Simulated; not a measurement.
# Ti, HSE06: a self-consistent calculation at fixed positions

Program: an electronic-structure code (development build), plane waves with its own PAW datasets. The cell is a known structure type with other elements put in, at an estimated volume. It was generated, and needn't be a real material.

## Input

Lengths are in Å, energies in eV and positions fractional. Keys for the starting density, mixing and convergence are left out.

```yaml
crystal:
  lattice:
    - [-1.600439, 1.600439, 1.600439]
    - [1.600439, -1.600439, 1.600439]
    - [1.600439, 1.600439, -1.600439]
  atoms:
    - { symbol: Ti, position: [0.0, 0.0, 0.0], spin: 1.0 }
kpoints:
  mp_grid: { grid: [8, 8, 8], shift: [0, 0, 0] }
magnetization:
  spin_polarized: true
scf:
  occupations: { method: fermi_dirac, width: 0.0879 }
hamiltonian:
  pseudopotentials: { kind: paw }
  xc: hse06
basis:
  ecutwfc: 420
```

## Result

- Free energy: -2498.9180 eV per cell, -2498.9180 eV per atom (its zero depends on the PAW datasets)
- Energy extrapolated to zero smearing: -2498.9114 eV per cell
- Valence electrons: 12
- k-points at the start of the run: 29
- Spin: collinear
- Total spin moment of the cell: about 1.5 μB

Electrons near each atom are the smooth valence density's integral over a sphere (radii in Å: Ti 1.40). The spheres may overlap, only waves up to 11 Å⁻¹ are summed, and the values aren't ionic charges. The spin moments are the program's own, from other spheres that don't overlap.

| Atom | Electrons | Spin moment, μB |
|---|---|---|
| Ti 1 | 11.01 | 1.10 |

Long-wave Fourier components of the smooth valence density, as its integral over the cell times exp(-iG·r), in electrons:

| h k l | d, Å | Re | Im |
|---|---|---|---|
| 1 0 -1 | 2.263 | 5.52 | 0.00 |
| 1 -1 0 | 2.263 | 5.52 | 0.00 |
| 0 0 1 | 2.263 | 5.52 | 0.00 |
| 0 1 0 | 2.263 | 5.52 | 0.00 |
| 0 1 -1 | 2.263 | 5.52 | 0.00 |
| 1 0 0 | 2.263 | 5.52 | 0.00 |
| 1 1 -1 | 1.600 | 3.45 | 0.00 |
| 1 -1 1 | 1.600 | 3.45 | 0.00 |
| 1 -1 -1 | 1.600 | 3.45 | 0.00 |
| 0 1 1 | 1.307 | 2.14 | 0.00 |
| 0 1 -2 | 1.307 | 2.14 | 0.00 |
| 1 0 1 | 1.307 | 2.14 | 0.00 |
| 1 0 -2 | 1.307 | 2.14 | 0.00 |
| 1 1 -2 | 1.307 | 2.14 | 0.00 |

This state isn't known to be the ground state.
